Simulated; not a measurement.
# S2NaCr, a composed functional: a self-consistent calculation at fixed positions

Program: an electronic-structure code (development build), plane waves with its own PAW datasets. The cell is a crystal's, with a point defect. It was generated, and needn't be a real material.

## Input

Lengths are in Å, energies in eV and positions fractional. Keys for the starting density, mixing and convergence are left out.

```yaml
crystal:
  lattice:
    - [-0.00518, -1.736155, 2.89366]
    - [0.866614, -3.286278, -0.02788]
    - [6.945144, 0.104176, 0.051215]
  atoms:
    - { symbol: S, position: [0.988254, 0.992527, 0.007402] }
    - { symbol: Na, position: [0.502542, 0.999561, 0.500319] }
    - { symbol: S, position: [0.259691, 0.455032, 0.798766] }
    - { symbol: Cr, position: [0.763605, 0.517227, 0.220164], spin: 3.0 }
kpoints:
  mp_grid: { grid: [6, 6, 3], shift: [0, 0, 0] }
magnetization:
  spin_polarized: true
scf:
  occupations: { method: fermi_dirac }
hamiltonian:
  pseudopotentials: { kind: paw }
  xc: { exchange: pbesol, correlation: pbesol, exx: { coeff: 0.336 } }
basis:
  ecutwfc: 420
```

## Result

- Free energy: -6622.0576 eV per cell, -1655.5144 eV per atom (its zero depends on the PAW datasets)
- Energy extrapolated to zero smearing: -6622.0541 eV per cell
- Valence electrons: 35
- k-points at the start of the run: 56
- Spin: collinear
- Total spin moment of the cell: about 3.3 μB

Electrons near each atom are the smooth valence density's integral over a sphere (radii in Å: S 1.32, Na 1.40, Cr 1.40). The spheres may overlap, only waves up to 11 Å⁻¹ are summed, and the values aren't ionic charges. The spin moments are the program's own, from other spheres that don't overlap.

| Atom | Electrons | Spin moment, μB |
|---|---|---|
| S 1 | 5.50 | -0.41 |
| Na 2 | 8.50 | 0.06 |
| S 3 | 5.31 | -0.48 |
| Cr 4 | 13.28 | 3.55 |

Long-wave Fourier components of the smooth valence density, as the integral over the cell of the density times exp(-iG·r), in electrons:

| h k l | d, Å | Re | Im |
|---|---|---|---|
| 0 0 1 | 6.673 | 0.71 | -7.82 |
| 0 0 2 | 3.337 | -2.02 | -2.54 |
| 0 1 1 | 2.928 | -4.90 | 6.74 |
| 1 0 0 | 2.912 | -3.48 | 7.02 |
| 1 1 0 | 2.894 | -6.47 | -6.25 |
| 0 1 0 | 2.846 | -2.50 | 0.57 |
| 1 0 -1 | 2.820 | -2.22 | 2.20 |
| 1 1 1 | 2.803 | -2.56 | 0.21 |
| 0 1 2 | 2.541 | 17.8 | 1.51 |
| 1 0 1 | 2.539 | 18.0 | 0.12 |
| 1 1 -1 | 2.529 | 17.2 | -1.94 |
| 0 1 -1 | 2.390 | -7.63 | -6.16 |
| 1 0 -2 | 2.368 | -8.79 | -5.43 |
| 1 1 2 | 2.356 | -6.43 | 6.49 |

This state isn't known to be the ground state. A hybrid can settle in a wrong state on a partly filled d or f shell, so these values are doubtful.
